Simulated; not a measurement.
# Ga3InEr4, PBE: a self-consistent calculation at fixed positions

Program: an electronic-structure code (development build), plane waves with its own PAW datasets. The cell is a crystal's, with a point defect. It was generated, and needn't be a real material.

## Input

Lengths are in Å, energies in eV and positions fractional. Keys for the starting density, mixing and convergence are left out.

```yaml
crystal:
  lattice:
    - [4.315458, 0.000789, 0.005516]
    - [2.156721, -5.503223, -0.001821]
    - [-0.010434, -0.006778, -8.129478]
  atoms:
    - { symbol: Ga, position: [0.447046, 0.147981, 0.38407] }
    - { symbol: In, position: [0.446781, 0.145604, 0.874711] }
    - { symbol: Ga, position: [0.569459, 0.857592, 0.126889] }
    - { symbol: Ga, position: [0.556448, 0.861365, 0.614018] }
    - { symbol: Er, position: [0.118944, 0.729292, 0.368757] }
    - { symbol: Er, position: [0.14182, 0.729893, 0.887089] }
    - { symbol: Er, position: [0.851119, 0.277145, 0.128806] }
    - { symbol: Er, position: [0.872207, 0.290518, 0.618784] }
kpoints:
  mp_grid: { grid: [5, 3, 3], shift: [0.0, 0.0, 0.5] }
magnetization:
  spin_polarized: false
scf:
  occupations: { method: fermi_dirac }
  lower_state_search: "off"
hamiltonian:
  pseudopotentials: { kind: paw }
  xc: pbe
basis:
  ecutwfc: 420
```

## Result

- Free energy: -65294.8198 eV per cell, -8161.8525 eV per atom (its zero depends on the PAW datasets)
- Energy extrapolated to zero smearing: -65293.6956 eV per cell
- Valence electrons: 140
- k-points at the start of the run: 23
- Spin: not polarised

Electrons near each atom are the smooth valence density's integral over a sphere (radii in Å: Ga 1.40, In 1.40, Er 1.40). The spheres may overlap, only waves up to 11 Å⁻¹ are summed, and the values aren't ionic charges.

| Atom | Electrons |
|---|---|
| Ga 1 | 12.23 |
| In 2 | 11.81 |
| Ga 3 | 12.24 |
| Ga 4 | 12.22 |
| Er 5 | 19.99 |
| Er 6 | 19.98 |
| Er 7 | 20.01 |
| Er 8 | 19.99 |

Long-wave Fourier components of the smooth valence density, as its integral over the cell times exp(-iG·r), in electrons:

| h k l | d, Å | Re | Im |
|---|---|---|---|
| 0 0 1 | 8.129 | -0.68 | -3.06 |
| 0 1 0 | 5.504 | 15.4 | 0.53 |
| 0 1 1 | 4.561 | 0.89 | 1.62 |
| 0 1 -1 | 4.554 | -0.89 | 3.47 |
| 0 0 2 | 4.065 | 4.14 | -1.20 |
| 1 0 0 | 4.018 | 7.03 | 2.71 |
| 1 1 0 | 4.017 | 7.33 | 0.61 |
| 1 0 -1 | 3.607 | -2.28 | -0.24 |
| 1 1 -1 | 3.604 | 1.54 | 2.75 |
| 1 1 1 | 3.599 | 8.41 | 0.88 |
| 1 0 1 | 3.598 | 2.27 | -1.54 |
| 0 1 2 | 3.272 | -30.1 | 1.79 |
| 0 1 -2 | 3.267 | 32.2 | -0.47 |
| 1 0 -2 | 2.862 | -54.9 | -2.68 |

This state isn't known to be the ground state.
